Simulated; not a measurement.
# Ag2YIn, PBE: a self-consistent calculation at fixed positions

Program: an electronic-structure code (development build), plane waves with its own PAW datasets. The cell is strained, with displaced atoms. It was generated, and needn't be a real material.

## Input

Lengths are in Å, energies in eV and positions fractional. Keys for the starting density, mixing and convergence are left out.

```yaml
crystal:
  lattice:
    - [0.00024, 3.411092, 3.409313]
    - [3.411336, -0.000316, 3.409869]
    - [3.410844, 3.411156, 0.000176]
  atoms:
    - { symbol: Ag, position: [0.231473, 0.298786, 0.192893] }
    - { symbol: Ag, position: [0.806795, 0.74797, 0.734157] }
    - { symbol: "Y", position: [0.49695, 0.489902, 0.437959] }
    - { symbol: In, position: [0.967145, 0.008844, 0.037767] }
kpoints:
  mp_grid: { grid: [5, 5, 5], shift: [0.0, 0.0, 0.0] }
magnetization:
  spin_polarized: false
scf:
  occupations: { method: fermi_dirac }
  lower_state_search: "off"
hamiltonian:
  pseudopotentials: { kind: paw }
  xc: pbe
basis:
  ecutwfc: 420
```

## Result

- Free energy: -24628.3267 eV per cell, -6157.0817 eV per atom (its zero depends on the PAW datasets)
- Energy extrapolated to zero smearing: -24628.3010 eV per cell
- Valence electrons: 62
- k-points at the start of the run: 63
- Spin: not polarised

Electrons near each atom are the smooth valence density's integral over a sphere (radii in Å: Ag 1.40, Y 1.40, In 1.40). The spheres may overlap, only waves up to 11 Å⁻¹ are summed, and the values aren't ionic charges.

| Atom | Electrons |
|---|---|
| Ag 1 | 18.23 |
| Ag 2 | 18.24 |
| Y 3 | 9.03 |
| In 4 | 11.61 |

Long-wave Fourier components of the smooth valence density, as the integral over the cell of the density times exp(-iG·r), in electrons:

| h k l | d, Å | Re | Im |
|---|---|---|---|
| 0 1 0 | 3.939 | -2.25 | -0.27 |
| 1 1 1 | 3.938 | -2.93 | -3.71 |
| 0 0 1 | 3.938 | 6.41 | -3.93 |
| 1 0 0 | 3.938 | 9.11 | 0.93 |
| 1 0 1 | 3.411 | -11.6 | -0.64 |
| 0 1 1 | 3.411 | -14.0 | -2.03 |
| 1 1 0 | 3.409 | -12.1 | 9.01 |
| 1 -1 0 | 2.412 | 28.9 | 1.90 |
| 1 1 2 | 2.412 | 27.5 | 4.77 |
| 1 2 1 | 2.412 | 29.8 | -2.68 |
| 0 1 -1 | 2.412 | 28.2 | -7.50 |
| 2 1 1 | 2.411 | 28.0 | -0.42 |
| 1 0 -1 | 2.411 | 28.4 | -5.90 |
| 1 -1 1 | 2.057 | 10.5 | 1.28 |

This state isn't known to be the ground state.
